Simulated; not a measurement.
# Zn4P3Ca2, r2SCAN: a self-consistent calculation at fixed positions

Program: an electronic-structure code (development build), plane waves with its own PAW datasets. The cell is a crystal's, with a point defect. It was generated, and needn't be a real material.

## Input

Lengths are in Å, energies in eV and positions fractional. Keys for the starting density, mixing and convergence are left out.

```yaml
crystal:
  lattice:
    - [5.973495, 3.346407, -0.089761]
    - [-2.002222, 3.365559, 0.021519]
    - [1.891442, 3.343665, 6.564961]
  atoms:
    - { symbol: Zn, position: [0.353888, 0.689351, 0.651482] }
    - { symbol: Zn, position: [0.873242, 0.158778, 0.598746] }
    - { symbol: Zn, position: [0.163823, 0.832321, 0.323474] }
    - { symbol: Zn, position: [0.649864, 0.252816, 0.355476] }
    - { symbol: P, position: [0.039681, 0.381655, 0.245782] }
    - { symbol: P, position: [0.530861, 0.870057, 0.258214] }
    - { symbol: P, position: [0.974808, 0.632177, 0.737719] }
    - { symbol: Ca, position: [0.005377, 0.971568, 0.005802] }
    - { symbol: Ca, position: [0.516874, 0.522832, 0.99685] }
kpoints:
  mp_grid: { grid: [3, 5, 3], shift: [0.0, 0.5, 0.0] }
magnetization:
  spin_polarized: false
scf:
  occupations: { method: gaussian, width: 0.0818 }
  lower_state_search: "off"
hamiltonian:
  pseudopotentials: { kind: paw }
  xc: r2scan
basis:
  ecutwfc: 500
```

## Result

- Free energy: -19227.9482 eV per cell, -2136.4387 eV per atom (its zero depends on the PAW datasets)
- Energy extrapolated to zero smearing: -19227.9438 eV per cell
- Valence electrons: 83
- k-points at the start of the run: 23
- Spin: not polarised

Electrons near each atom are the smooth valence density's integral over a sphere (radii in Å: Zn 1.40, P 1.39, Ca 1.40). The spheres may overlap, only waves up to 11 Å⁻¹ are summed, and the values aren't ionic charges.

| Atom | Electrons |
|---|---|
| Zn 1 | 11.20 |
| Zn 2 | 11.38 |
| Zn 3 | 11.60 |
| Zn 4 | 11.52 |
| P 5 | 4.90 |
| P 6 | 4.90 |
| P 7 | 4.67 |
| Ca 8 | 8.57 |
| Ca 9 | 8.52 |

Long-wave Fourier components of the smooth valence density, as its integral over the cell times exp(-iG·r), in electrons:

| h k l | d, Å | Re | Im |
|---|---|---|---|
| 0 0 1 | 6.597 | -10.3 | -7.25 |
| 1 0 0 | 6.141 | 4.10 | -0.34 |
| 1 0 1 | 6.011 | -0.55 | 0.47 |
| 0 1 1 | 3.764 | -8.68 | -0.64 |
| 1 0 -1 | 3.745 | -1.00 | -3.23 |
| 0 1 0 | 3.742 | 4.01 | 3.88 |
| 1 0 2 | 3.656 | -1.60 | 4.11 |
| 1 -1 0 | 3.436 | -9.82 | 4.25 |
| 2 0 1 | 3.421 | -11.9 | -3.50 |
| 1 1 1 | 3.361 | -4.96 | -0.72 |
| 0 0 2 | 3.299 | -2.21 | -1.73 |
| 1 -1 -1 | 3.076 | 38.2 | -10.9 |
| 2 0 0 | 3.070 | 7.59 | -1.55 |
| 1 -1 1 | 3.020 | 4.52 | 0.02 |

This state isn't known to be the ground state.
